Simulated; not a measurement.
# In2LiNi, HSE06: a self-consistent calculation at fixed positions

Program: an electronic-structure code (development build), plane waves with its own PAW datasets. The cell is a known structure type with other elements put in, then strained and with its atoms displaced. It was generated, and needn't be a real material.

## Input

Lengths are in Å, energies in eV and positions fractional. Keys for the starting density, mixing and convergence are left out.

```yaml
crystal:
  lattice:
    - [0.029273, 3.224869, 3.223919]
    - [3.156957, 0.033229, 3.219963]
    - [3.167418, 3.231375, 0.022768]
  atoms:
    - { symbol: In, position: [0.232219, 0.281629, 0.240638] }
    - { symbol: In, position: [0.759496, 0.738138, 0.75552] }
    - { symbol: Li, position: [0.971428, 0.005192, 0.998754] }
    - { symbol: Ni, position: [0.514008, 0.502083, 0.480271], spin: 2.0 }
kpoints:
  mp_grid: { grid: [3, 3, 3], shift: [0, 0, 0] }
magnetization:
  spin_polarized: true
scf:
  occupations: { method: fermi_dirac }
hamiltonian:
  pseudopotentials: { kind: paw }
  xc: hse06
basis:
  ecutwfc: 420
```

## Result

The hybrid ran on the mesh above. Its free energy and density were then corrected to a 5×5×5 mesh, by adding the change that a PBE run showed between the two meshes.

- Free energy: -17246.9506 eV per cell, -4311.7377 eV per atom (its zero depends on the PAW datasets)
- Valence electrons: 47
- k-points at the start of the run: 14
- Spin: collinear, with every site's spin moment under 0.01 μB

Electrons near each atom are the smooth valence density's integral over a sphere (radii in Å: In 1.40, Li 1.40, Ni 1.38). The spheres may overlap, only waves up to 11 Å⁻¹ are summed, and the values aren't ionic charges.

| Atom | Electrons |
|---|---|
| In 1 | 11.56 |
| In 2 | 11.56 |
| Li 3 | 3.00 |
| Ni 4 | 17.64 |

Long-wave Fourier components of the smooth valence density, as its integral over the cell times exp(-iG·r), in electrons:

| h k l | d, Å | Re | Im |
|---|---|---|---|
| 1 1 1 | 3.716 | -12.8 | -0.01 |
| 0 0 1 | 3.681 | -11.9 | -1.84 |
| 1 0 0 | 3.670 | -11.3 | 1.75 |
| 0 1 0 | 3.665 | -15.2 | 0.27 |
| 1 0 1 | 3.211 | 0.19 | 0.27 |
| 1 1 0 | 3.210 | 0.02 | -0.56 |
| 0 1 1 | 3.147 | 0.18 | 2.30 |
| 2 1 1 | 2.280 | 24.3 | -0.22 |
| 1 1 2 | 2.262 | 24.1 | 1.81 |
| 0 1 -1 | 2.261 | 24.0 | -2.46 |
| 1 2 1 | 2.254 | 24.0 | -0.65 |
| 1 0 -1 | 2.241 | 23.8 | -2.00 |
| 1 -1 0 | 2.234 | 23.6 | 0.41 |
| 2 1 2 | 1.945 | -7.71 | -0.09 |

This state isn't known to be the ground state.
